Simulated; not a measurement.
# P2Rh2Se6, PBE: a self-consistent calculation at fixed positions

Program: an electronic-structure code (development build), plane waves with its own PAW datasets. The cell is a known structure type with other elements put in, then strained and with its atoms displaced. It was generated, and needn't be a real material.

## Input

Lengths are in Å, energies in eV and positions fractional. Keys for the starting density, mixing and convergence are left out.

```yaml
crystal:
  lattice:
    - [6.218276, 0.007975, -0.057362]
    - [-3.102231, 5.240262, 0.067832]
    - [-3.167265, 1.79172, 6.559712]
  atoms:
    - { symbol: P, position: [0.554124, 0.43926, 0.674281] }
    - { symbol: Rh, position: [0.823368, 0.160087, 0.491952] }
    - { symbol: Rh, position: [0.172488, 0.830425, 0.49977] }
    - { symbol: Se, position: [0.562573, 0.049796, 0.741936] }
    - { symbol: Se, position: [0.95171, 0.781941, 0.746798] }
    - { symbol: Se, position: [0.23816, 0.434785, 0.739209] }
    - { symbol: P, position: [0.450732, 0.5531, 0.335228] }
    - { symbol: Se, position: [0.404015, 0.918616, 0.234694] }
    - { symbol: Se, position: [0.08332, 0.248361, 0.241682] }
    - { symbol: Se, position: [0.744189, 0.588923, 0.231644] }
kpoints:
  mp_grid: { grid: [4, 4, 3], shift: [0.0, 0.0, 0.5] }
magnetization:
  spin_polarized: false
scf:
  occupations: { method: fermi_dirac }
  lower_state_search: "off"
hamiltonian:
  pseudopotentials: { kind: paw }
  xc: pbe
basis:
  ecutwfc: 420
```

## Result

- Free energy: -47132.9670 eV per cell, -4713.2967 eV per atom (its zero depends on the PAW datasets)
- Energy extrapolated to zero smearing: -47132.8855 eV per cell
- Valence electrons: 140
- k-points at the start of the run: 26
- Spin: not polarised

Electrons near each atom are the smooth valence density's integral over a sphere (radii in Å: P 1.39, Rh 1.40, Se 1.40). The spheres may overlap, only waves up to 11 Å⁻¹ are summed, and the values aren't ionic charges.

| Atom | Electrons |
|---|---|
| P 1 | 5.01 |
| Rh 2 | 16.17 |
| Rh 3 | 16.31 |
| Se 4 | 15.12 |
| Se 5 | 15.02 |
| Se 6 | 15.15 |
| P 7 | 5.34 |
| Se 8 | 15.12 |
| Se 9 | 15.14 |
| Se 10 | 15.10 |

Long-wave Fourier components of the smooth valence density, as its integral over the cell times exp(-iG·r), in electrons:

| h k l | d, Å | Re | Im |
|---|---|---|---|
| 0 0 1 | 6.517 | -32.5 | -0.59 |
| 1 -1 -1 | 5.184 | 11.3 | 1.47 |
| 1 0 0 | 5.154 | 8.15 | -5.00 |
| 0 1 0 | 5.046 | 11.9 | 4.28 |
| 1 0 -1 | 4.713 | -12.1 | -0.05 |
| 0 1 1 | 4.650 | -13.4 | 2.86 |
| 1 -1 0 | 4.642 | -11.3 | 1.29 |
| 1 -1 -2 | 3.649 | -9.94 | -0.93 |
| 1 0 1 | 3.595 | -7.05 | 1.62 |
| 0 1 -1 | 3.549 | -8.09 | -1.45 |
| 0 0 2 | 3.258 | -46.7 | -7.82 |
| 1 0 -2 | 3.171 | 10.8 | 2.61 |
| 0 1 2 | 3.157 | 10.7 | -1.62 |
| 1 -1 1 | 3.120 | 10.8 | -4.01 |

This state isn't known to be the ground state.
